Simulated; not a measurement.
# CdBiMg2Ba, r2SCAN: a self-consistent calculation at fixed positions

Program: an electronic-structure code (development build), plane waves with its own PAW datasets. The cell is a crystal's, with a point defect. It was generated, and needn't be a real material.

## Input

Lengths are in Å, energies in eV and positions fractional. Keys for the starting density, mixing and convergence are left out.

```yaml
crystal:
  lattice:
    - [2.37207, 4.113767, -0.139525]
    - [-2.350183, 4.10113, -0.146021]
    - [0.010987, -0.278837, 7.941106]
  atoms:
    - { symbol: Cd, position: [0.32142, 0.367443, 0.27767] }
    - { symbol: Bi, position: [0.663933, 0.642798, 0.732994] }
    - { symbol: Mg, position: [0.354288, 0.326071, 0.608305] }
    - { symbol: Mg, position: [0.674885, 0.650757, 0.373907] }
    - { symbol: Ba, position: [0.029338, 0.967156, 0.999985] }
kpoints:
  mp_grid: { grid: [5, 5, 3], shift: [0.5, 0.5, 0.0] }
magnetization:
  spin_polarized: false
scf:
  occupations: { method: fermi_dirac, width: 0.0162 }
  lower_state_search: "off"
hamiltonian:
  pseudopotentials: { kind: paw }
  xc: r2scan
basis:
  ecutwfc: 500
```

## Result

- Free energy: -30497.7654 eV per cell, -6099.5531 eV per atom (its zero depends on the PAW datasets)
- Energy extrapolated to zero smearing: -30497.7638 eV per cell
- Valence electrons: 65
- k-points at the start of the run: 38
- Spin: not polarised

Electrons near each atom are the smooth valence density's integral over a sphere (radii in Å: Cd 1.40, Bi 1.40, Mg 1.40, Ba 1.40). The spheres may overlap, only waves up to 11 Å⁻¹ are summed, and the values aren't ionic charges.

| Atom | Electrons |
|---|---|
| Cd 1 | 18.88 |
| Bi 2 | 13.10 |
| Mg 3 | 8.95 |
| Mg 4 | 8.93 |
| Ba 5 | 7.37 |

Long-wave Fourier components of the smooth valence density, as its integral over the cell times exp(-iG·r), in electrons:

| h k l | d, Å | Re | Im |
|---|---|---|---|
| 0 0 1 | 7.927 | -10.2 | -5.78 |
| 1 0 0 | 4.102 | -15.6 | -5.54 |
| 1 1 0 | 4.100 | -11.4 | 5.15 |
| 0 1 0 | 4.082 | -20.4 | -3.10 |
| 0 0 2 | 3.963 | -18.1 | 3.38 |
| 1 1 -1 | 3.750 | -2.69 | -4.66 |
| 1 0 -1 | 3.692 | 25.4 | -0.49 |
| 0 1 -1 | 3.686 | 22.7 | -2.02 |
| 1 0 1 | 3.596 | -0.66 | 1.72 |
| 0 1 1 | 3.575 | 2.96 | 8.02 |
| 1 1 1 | 3.542 | 23.8 | 0.73 |
| 1 1 -2 | 2.954 | 3.36 | -1.50 |
| 0 1 -2 | 2.898 | 22.6 | 5.44 |
| 1 0 -2 | 2.897 | 17.6 | 2.97 |

This state isn't known to be the ground state.
